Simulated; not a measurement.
# Au4Si2, PBEsol: a self-consistent calculation at fixed positions

Program: an electronic-structure code (development build), plane waves with its own PAW datasets. The system is an isolated atom, molecule or cluster in a periodic box.

## Input

Lengths are in Å, energies in eV and positions fractional. Keys for the starting density, mixing and convergence are left out.

```yaml
crystal:
  lattice:
    - [14.606379, 0.0, 0.0]
    - [0.0, 15.091924, 0.0]
    - [0.0, 0.0, 14.514172]
  atoms:
    - { symbol: Au, position: [0.577323112, 0.436971729, 0.386197863] }
    - { symbol: Au, position: [0.616240143, 0.391328286, 0.580737338] }
    - { symbol: Si, position: [0.477711483, 0.628586657, 0.55748398] }
    - { symbol: Au, position: [0.415984304, 0.371413343, 0.613802137] }
    - { symbol: Au, position: [0.383759857, 0.414032741, 0.420901589] }
    - { symbol: Si, position: [0.486479865, 0.494211937, 0.521743101] }
kpoints:
  mp_grid: { grid: [1, 1, 1], shift: [0.0, 0.0, 0.0] }
magnetization:
  spin_polarized: false
scf:
  occupations: { method: fermi_dirac }
  lower_state_search: "off"
hamiltonian:
  pseudopotentials: { kind: paw }
  xc: pbesol
basis:
  ecutwfc: 420
```

## Result

- Free energy: -53260.6764 eV per cell, -8876.7794 eV per atom (its zero depends on the PAW datasets)
- Energy extrapolated to zero smearing: -53260.5157 eV per cell
- Valence electrons: 84
- k-points at the start of the run: 1
- Spin: not polarised

Electrons near each atom are the smooth valence density's integral over a sphere (radii in Å: Au 1.40, Si 1.40). The spheres may overlap, only waves up to 11 Å⁻¹ are summed, and the values aren't ionic charges.

| Atom | Electrons |
|---|---|
| Au 1 | 17.68 |
| Au 2 | 17.65 |
| Si 3 | 3.02 |
| Au 4 | 17.68 |
| Au 5 | 17.71 |
| Si 6 | 3.60 |

Long-wave Fourier components of the smooth valence density, as its integral over the cell times exp(-iG·r), in electrons:

| h k l | d, Å | Re | Im |
|---|---|---|---|
| 0 1 0 | 15.092 | -66.8 | -39.2 |
| 1 0 0 | 14.606 | -67.7 | -1.51 |
| 0 0 1 | 14.514 | -67.9 | 2.05 |
| 1 1 0 | 10.496 | 52.3 | 30.8 |
| 1 -1 0 | 10.496 | 55.4 | -30.5 |
| 0 1 1 | 10.461 | 58.3 | 33.1 |
| 0 1 -1 | 10.461 | 49.8 | 29.2 |
| 1 0 1 | 10.296 | 54.7 | -0.31 |
| 1 0 -1 | 10.296 | 54.4 | 2.94 |
| 1 1 1 | 8.505 | -45.7 | -25.9 |
| 1 1 -1 | 8.505 | -39.3 | -23.1 |
| 1 -1 1 | 8.505 | -41.1 | 21.8 |
| 1 -1 -1 | 8.505 | -47.8 | 25.7 |
| 0 2 0 | 7.546 | 26.4 | 59.3 |

This state isn't known to be the ground state.
